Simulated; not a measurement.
# Sm2Zn4, a composed functional: a self-consistent calculation at fixed positions

Program: an electronic-structure code (development build), plane waves with its own PAW datasets. The cell is disordered. It was generated, and needn't be a real material.

## Input

Lengths are in Å, energies in eV and positions fractional. Keys for the starting density, mixing and convergence are left out.

```yaml
crystal:
  lattice:
    - [5.185511, -0.05735, -0.419847]
    - [-0.474667, 5.187666, -0.051968]
    - [1.003757, -0.060299, 5.22937]
  atoms:
    - { symbol: Sm, position: [0.501525, 0.370164, 0.114098] }
    - { symbol: Sm, position: [0.096636, 0.967438, 0.789051] }
    - { symbol: Zn, position: [0.525305, 0.631583, 0.621077] }
    - { symbol: Zn, position: [0.635639, 0.098864, 0.547117] }
    - { symbol: Zn, position: [0.265645, 0.84411, 0.265375] }
    - { symbol: Zn, position: [0.931913, 0.449929, 0.706643] }
kpoints:
  mp_grid: { grid: [4, 4, 4], shift: [0.5, 0.0, 0.5] }
magnetization:
  spin_polarized: false
scf:
  occupations: { method: fermi_dirac }
  lower_state_search: standard
hamiltonian:
  pseudopotentials: { kind: paw }
  xc: { exchange: r2scan, correlation: pbe }
basis:
  ecutwfc: 500
```

## Result

- Free energy: -29803.7672 eV per cell, -4967.2945 eV per atom (its zero depends on the PAW datasets)
- Energy extrapolated to zero smearing: -29803.6347 eV per cell
- Valence electrons: 80
- k-points at the start of the run: 32
- Spin: not polarised

Electrons near each atom are the smooth valence density's integral over a sphere (radii in Å: Sm 1.40, Zn 1.40). The spheres may overlap, only waves up to 11 Å⁻¹ are summed, and the values aren't ionic charges.

| Atom | Electrons |
|---|---|
| Sm 1 | 13.72 |
| Sm 2 | 13.77 |
| Zn 3 | 11.33 |
| Zn 4 | 11.36 |
| Zn 5 | 11.25 |
| Zn 6 | 11.37 |

Long-wave Fourier components of the smooth valence density, as its integral over the cell times exp(-iG·r), in electrons:

| h k l | d, Å | Re | Im |
|---|---|---|---|
| 0 0 1 | 5.292 | -8.97 | 14.0 |
| 0 1 0 | 5.181 | 1.00 | 0.54 |
| 1 0 0 | 5.147 | -10.9 | -3.60 |
| 1 0 1 | 3.901 | -5.86 | 6.96 |
| 1 -1 0 | 3.844 | -5.25 | -13.0 |
| 0 1 -1 | 3.754 | -4.11 | -3.41 |
| 0 1 1 | 3.652 | -3.29 | -6.35 |
| 1 0 -1 | 3.509 | 14.9 | -24.3 |
| 1 1 0 | 3.486 | 20.3 | -7.28 |
| 1 -1 1 | 3.268 | 7.00 | -8.47 |
| 1 1 1 | 2.984 | 14.8 | -2.69 |
| 1 -1 -1 | 2.973 | 17.0 | -14.5 |
| 1 1 -1 | 2.843 | -4.87 | 8.31 |
| 0 0 2 | 2.646 | -13.2 | -18.6 |

This state isn't known to be the ground state.
